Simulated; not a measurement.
# POCH3, r2SCAN: a self-consistent calculation at fixed positions

Program: an electronic-structure code (development build), plane waves with its own PAW datasets. The system is an isolated atom, molecule or cluster in a periodic box.

## Input

Lengths are in Å, energies in eV and positions fractional. Keys for the starting density, mixing and convergence are left out.

```yaml
crystal:
  lattice:
    - [15.135085, 0.0, 0.0]
    - [0.0, 13.737311, 0.0]
    - [0.0, 0.0, 13.858504]
  atoms:
    - { symbol: P, position: [0.486000971, 0.573549352, 0.541713518] }
    - { symbol: O, position: [0.38706654, 0.568775991, 0.474558816] }
    - { symbol: C, position: [0.555695369, 0.486590731, 0.536932815] }
    - { symbol: H, position: [0.401331353, 0.527754686, 0.422721324] }
    - { symbol: H, position: [0.542137674, 0.426450648, 0.485646619] }
    - { symbol: H, position: [0.61293346, 0.48734838, 0.577278676] }
kpoints:
  mp_grid: { grid: [1, 1, 1], shift: [0.0, 0.0, 0.0] }
magnetization:
  spin_polarized: false
scf:
  occupations: { method: fermi_dirac }
  lower_state_search: "off"
hamiltonian:
  pseudopotentials: { kind: paw }
  xc: r2scan
basis:
  ecutwfc: 500
```

## Result

- Free energy: -1625.4801 eV per cell, -270.9133 eV per atom (its zero depends on the PAW datasets)
- Energy extrapolated to zero smearing: -1625.4801 eV per cell
- Valence electrons: 18
- k-points at the start of the run: 1
- Spin: not polarised

Electrons near each atom are the smooth valence density's integral over a sphere (radii in Å: P 1.39, O 0.95, C 1.06, H 0.66). The spheres may overlap, only waves up to 11 Å⁻¹ are summed, and the values aren't ionic charges.

| Atom | Electrons |
|---|---|
| P 1 | 5.40 |
| O 2 | 5.88 |
| C 3 | 4.49 |
| H 4 | 1.13 |
| H 5 | 0.83 |
| H 6 | 0.92 |

Long-wave Fourier components of the smooth valence density, as its integral over the cell times exp(-iG·r), in electrons:

| h k l | d, Å | Re | Im |
|---|---|---|---|
| 1 0 0 | 15.135 | -15.4 | -2.69 |
| 0 0 1 | 13.858 | -16.9 | 1.20 |
| 0 1 0 | 13.737 | -16.3 | 4.06 |
| 1 0 1 | 10.221 | 13.2 | 1.33 |
| 1 0 -1 | 10.221 | 15.7 | 3.92 |
| 1 1 0 | 10.172 | 16.1 | -1.09 |
| 1 -1 0 | 10.172 | 11.7 | 5.59 |
| 0 1 1 | 9.756 | 15.3 | -4.90 |
| 0 1 -1 | 9.756 | 15.3 | -2.73 |
| 1 1 1 | 8.200 | -13.9 | 1.86 |
| 1 1 -1 | 8.200 | -16.4 | -0.03 |
| 1 -1 1 | 8.200 | -9.88 | -3.95 |
| 1 -1 -1 | 8.200 | -12.1 | -6.72 |
| 2 0 0 | 7.567 | 9.01 | 3.51 |

This state isn't known to be the ground state.
